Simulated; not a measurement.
# LuH2, PBE: a self-consistent calculation at fixed positions

Program: an electronic-structure code (development build), plane waves with its own PAW datasets. The cell matches entry 9009021 of the Crystallography Open Database, at 0.976 times its volume per atom.

## Input

Lengths are in Å, energies in eV and positions fractional. Keys for the starting density, mixing and convergence are left out.

```yaml
crystal:
  lattice:
    - [0.0, 2.495923, 2.495923]
    - [2.495923, 0.0, 2.495923]
    - [2.495923, 2.495923, 0.0]
  atoms:
    - { symbol: Lu, position: [0.0, 0.0, 0.0] }
    - { symbol: H, position: [0.25, 0.25, 0.25] }
    - { symbol: H, position: [0.75, 0.75, 0.75] }
kpoints:
  mp_grid: { grid: [6, 6, 6], shift: [0.0, 0.0, 0.0] }
magnetization:
  spin_polarized: false
scf:
  occupations: { method: fermi_dirac }
  lower_state_search: "off"
hamiltonian:
  pseudopotentials: { kind: paw }
  xc: pbe
basis:
  ecutwfc: 420
```

## Result

- Free energy: -14766.1464 eV per cell, -4922.0488 eV per atom (its zero depends on the PAW datasets)
- Energy extrapolated to zero smearing: -14766.1384 eV per cell
- Valence electrons: 27
- k-points at the start of the run: 16
- Spin: not polarised

Electrons near each atom are the smooth valence density's integral over a sphere (radii in Å: Lu 1.40, H 0.66). The spheres may overlap, only waves up to 11 Å⁻¹ are summed, and the values aren't ionic charges.

| Atom | Electrons |
|---|---|
| Lu 1 | 23.00 |
| H 2 | 0.71 |
| H 3 | 0.71 |

Long-wave Fourier components of the smooth valence density, as its integral over the cell times exp(-iG·r), in electrons:

| h k l | d, Å | Re | Im |
|---|---|---|---|
| 0 0 1 | 2.882 | 16.7 | 0.00 |
| 0 1 0 | 2.882 | 16.7 | 0.00 |
| 1 0 0 | 2.882 | 16.7 | 0.00 |
| 1 1 1 | 2.882 | 16.7 | 0.00 |
| 0 1 1 | 2.496 | 14.0 | 0.00 |
| 1 0 1 | 2.496 | 14.0 | 0.00 |
| 1 1 0 | 2.496 | 14.0 | 0.00 |
| 0 1 -1 | 1.765 | 11.7 | 0.00 |
| 1 0 -1 | 1.765 | 11.7 | 0.00 |
| 1 1 2 | 1.765 | 11.7 | 0.00 |
| 1 2 1 | 1.765 | 11.7 | 0.00 |
| 1 -1 0 | 1.765 | 11.7 | 0.00 |
| 2 1 1 | 1.765 | 11.7 | 0.00 |
| 0 1 2 | 1.505 | 8.61 | 0.00 |

This state isn't known to be the ground state.
